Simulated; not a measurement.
# CsHgF3, PBE: a self-consistent calculation at fixed positions

Program: an electronic-structure code (development build), plane waves with its own PAW datasets. The cell matches entry 1527533 of the Crystallography Open Database, at 1.028 times its volume per atom.

## Input

Lengths are in Å, energies in eV and positions fractional. Keys for the starting density, mixing and convergence are left out.

```yaml
crystal:
  lattice:
    - [4.612724, 0.0, 0.0]
    - [0.0, 4.612724, 0.0]
    - [0.0, 0.0, 4.612724]
  atoms:
    - { symbol: Cs, position: [0.0, 0.0, 0.0] }
    - { symbol: Hg, position: [0.5, 0.5, 0.5] }
    - { symbol: F, position: [0.0, 0.5, 0.5] }
    - { symbol: F, position: [0.5, 0.0, 0.5] }
    - { symbol: F, position: [0.5, 0.5, 0.0] }
kpoints:
  mp_grid: { grid: [4, 4, 4], shift: [0.0, 0.0, 0.0] }
magnetization:
  spin_polarized: false
scf:
  occupations: { method: fermi_dirac }
  lower_state_search: "off"
hamiltonian:
  pseudopotentials: { kind: paw }
  xc: pbe
basis:
  ecutwfc: 420
```

## Result

- Free energy: -21910.8866 eV per cell, -4382.1773 eV per atom (its zero depends on the PAW datasets)
- Energy extrapolated to zero smearing: -21910.8851 eV per cell
- Valence electrons: 50
- k-points at the start of the run: 10
- Spin: not polarised

Electrons near each atom are the smooth valence density's integral over a sphere (radii in Å: Cs 1.40, Hg 1.40, F 0.96). The spheres may overlap, only waves up to 11 Å⁻¹ are summed, and the values aren't ionic charges.

| Atom | Electrons |
|---|---|
| Cs 1 | 6.68 |
| Hg 2 | 18.37 |
| F 3 | 6.65 |
| F 4 | 6.65 |
| F 5 | 6.65 |

Long-wave Fourier components of the smooth valence density, as its integral over the cell times exp(-iG·r), in electrons:

| h k l | d, Å | Re | Im |
|---|---|---|---|
| 0 0 1 | 4.613 | -16.9 | 0.00 |
| 0 1 0 | 4.613 | -16.9 | 0.00 |
| 1 0 0 | 4.613 | -16.9 | 0.00 |
| 0 1 1 | 3.262 | 11.0 | 0.00 |
| 0 1 -1 | 3.262 | 11.0 | 0.00 |
| 1 0 1 | 3.262 | 11.0 | 0.00 |
| 1 0 -1 | 3.262 | 11.0 | 0.00 |
| 1 1 0 | 3.262 | 11.0 | 0.00 |
| 1 -1 0 | 3.262 | 11.0 | 0.00 |
| 1 1 1 | 2.663 | 6.37 | 0.00 |
| 1 1 -1 | 2.663 | 6.37 | 0.00 |
| 1 -1 1 | 2.663 | 6.37 | 0.00 |
| 1 -1 -1 | 2.663 | 6.37 | 0.00 |
| 0 0 2 | 2.306 | 24.7 | 0.00 |

This state isn't known to be the ground state.
